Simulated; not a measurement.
# Ce2Ni2O2P2, revPBE: a self-consistent calculation at fixed positions

Program: an electronic-structure code (development build), plane waves with its own PAW datasets. The cell is a known structure type with other elements put in, at an estimated volume. It was generated, and needn't be a real material.

## Input

Lengths are in Å, energies in eV and positions fractional. Keys for the starting density, mixing and convergence are left out.

```yaml
crystal:
  lattice:
    - [4.086079, 0.0, 0.0]
    - [0.0, 4.086079, 0.0]
    - [0.0, 0.0, 8.180034]
  atoms:
    - { symbol: Ce, position: [0.25, 0.25, 0.1531] }
    - { symbol: Ce, position: [0.75, 0.75, 0.8469] }
    - { symbol: Ni, position: [0.75, 0.25, 0.5] }
    - { symbol: Ni, position: [0.25, 0.75, 0.5] }
    - { symbol: O, position: [0.75, 0.25, 0.0] }
    - { symbol: O, position: [0.25, 0.75, 0.0] }
    - { symbol: P, position: [0.25, 0.25, 0.626] }
    - { symbol: P, position: [0.75, 0.75, 0.374] }
kpoints:
  mp_grid: { grid: [5, 5, 3], shift: [0.0, 0.0, 0.0] }
magnetization:
  spin_polarized: false
scf:
  occupations: { method: fermi_dirac }
  lower_state_search: "off"
hamiltonian:
  pseudopotentials: { kind: paw }
  xc: revpbe
basis:
  ecutwfc: 420
```

## Result

- Free energy: -27515.5891 eV per cell, -3439.4486 eV per atom (its zero depends on the PAW datasets)
- Energy extrapolated to zero smearing: -27515.3760 eV per cell
- Valence electrons: 82
- k-points at the start of the run: 12
- Spin: not polarised

Electrons near each atom are the smooth valence density's integral over a sphere (radii in Å: Ce 1.40, Ni 1.38, O 0.95, P 1.39). The spheres may overlap, only waves up to 11 Å⁻¹ are summed, and the values aren't ionic charges.

| Atom | Electrons |
|---|---|
| Ce 1 | 9.29 |
| Ce 2 | 9.29 |
| Ni 3 | 17.91 |
| Ni 4 | 17.91 |
| O 5 | 5.68 |
| O 6 | 5.68 |
| P 7 | 4.67 |
| P 8 | 4.67 |

Long-wave Fourier components of the smooth valence density, as its integral over the cell times exp(-iG·r), in electrons:

| h k l | d, Å | Re | Im |
|---|---|---|---|
| 0 0 1 | 8.180 | -17.3 | 0.00 |
| 0 0 2 | 4.090 | 36.2 | 0.00 |
| 0 1 1 | 3.655 | -6.32 | 0.00 |
| 0 1 -1 | 3.655 | 6.32 | 0.00 |
| 1 0 1 | 3.655 | -6.32 | 0.00 |
| 1 0 -1 | 3.655 | 6.32 | 0.00 |
| 0 1 2 | 2.891 | -11.3 | 0.00 |
| 0 1 -2 | 2.891 | 11.3 | 0.00 |
| 1 0 2 | 2.891 | -11.3 | 0.00 |
| 1 0 -2 | 2.891 | 11.3 | 0.00 |
| 1 1 0 | 2.889 | 23.8 | 0.00 |
| 1 -1 0 | 2.889 | -23.8 | 0.00 |
| 0 0 3 | 2.727 | -22.7 | 0.00 |
| 1 1 1 | 2.724 | -19.9 | 0.00 |

This state isn't known to be the ground state.
